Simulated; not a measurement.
# CdIr, PBE: a self-consistent calculation at fixed positions

Program: an electronic-structure code (development build), plane waves with its own PAW datasets. The cell is a known structure type with other elements put in, then strained and with its atoms displaced. It was generated, and needn't be a real material.

## Input

Lengths are in Å, energies in eV and positions fractional. Keys for the starting density, mixing and convergence are left out.

```yaml
crystal:
  lattice:
    - [2.983064, -0.006127, -0.018297]
    - [-0.006127, 3.040594, -0.002828]
    - [-0.021944, -0.003392, 3.551575]
  atoms:
    - { symbol: Cd, position: [0.908386, 0.087516, 0.007477] }
    - { symbol: Ir, position: [0.46848, 0.469957, 0.506238] }
kpoints:
  mp_grid: { grid: [6, 6, 5], shift: [0.0, 0.0, 0.0] }
magnetization:
  spin_polarized: false
scf:
  occupations: { method: gaussian, width: 0.0314 }
  lower_state_search: "off"
hamiltonian:
  pseudopotentials: { kind: paw }
  xc: pbe
basis:
  ecutwfc: 420
```

## Result

- Free energy: -20188.3562 eV per cell, -10094.1781 eV per atom (its zero depends on the PAW datasets)
- Energy extrapolated to zero smearing: -20188.3550 eV per cell
- Valence electrons: 37
- k-points at the start of the run: 92
- Spin: not polarised

Electrons near each atom are the smooth valence density's integral over a sphere (radii in Å: Cd 1.40, Ir 1.40). The spheres may overlap, only waves up to 11 Å⁻¹ are summed, and the values aren't ionic charges.

| Atom | Electrons |
|---|---|
| Cd 1 | 19.22 |
| Ir 2 | 16.01 |

Long-wave Fourier components of the smooth valence density, as its integral over the cell times exp(-iG·r), in electrons:

| h k l | d, Å | Re | Im |
|---|---|---|---|
| 0 0 1 | 3.551 | 3.33 | -0.25 |
| 0 1 0 | 3.041 | 1.66 | -9.03 |
| 1 0 0 | 2.983 | 1.51 | 5.37 |
| 0 1 -1 | 2.312 | 16.5 | -3.58 |
| 0 1 1 | 2.308 | 16.1 | -5.00 |
| 1 0 -1 | 2.298 | 15.7 | 7.96 |
| 1 0 1 | 2.270 | 16.1 | 6.47 |
| 1 -1 0 | 2.134 | 10.7 | 9.02 |
| 1 1 0 | 2.125 | 15.8 | 2.66 |
| 1 -1 -1 | 1.835 | -1.62 | 7.36 |
| 1 1 -1 | 1.832 | 3.81 | -1.39 |
| 1 -1 1 | 1.823 | -0.90 | 7.33 |
| 1 1 1 | 1.815 | 3.66 | -1.78 |
| 0 0 2 | 1.776 | 12.2 | -1.08 |

This state isn't known to be the ground state.
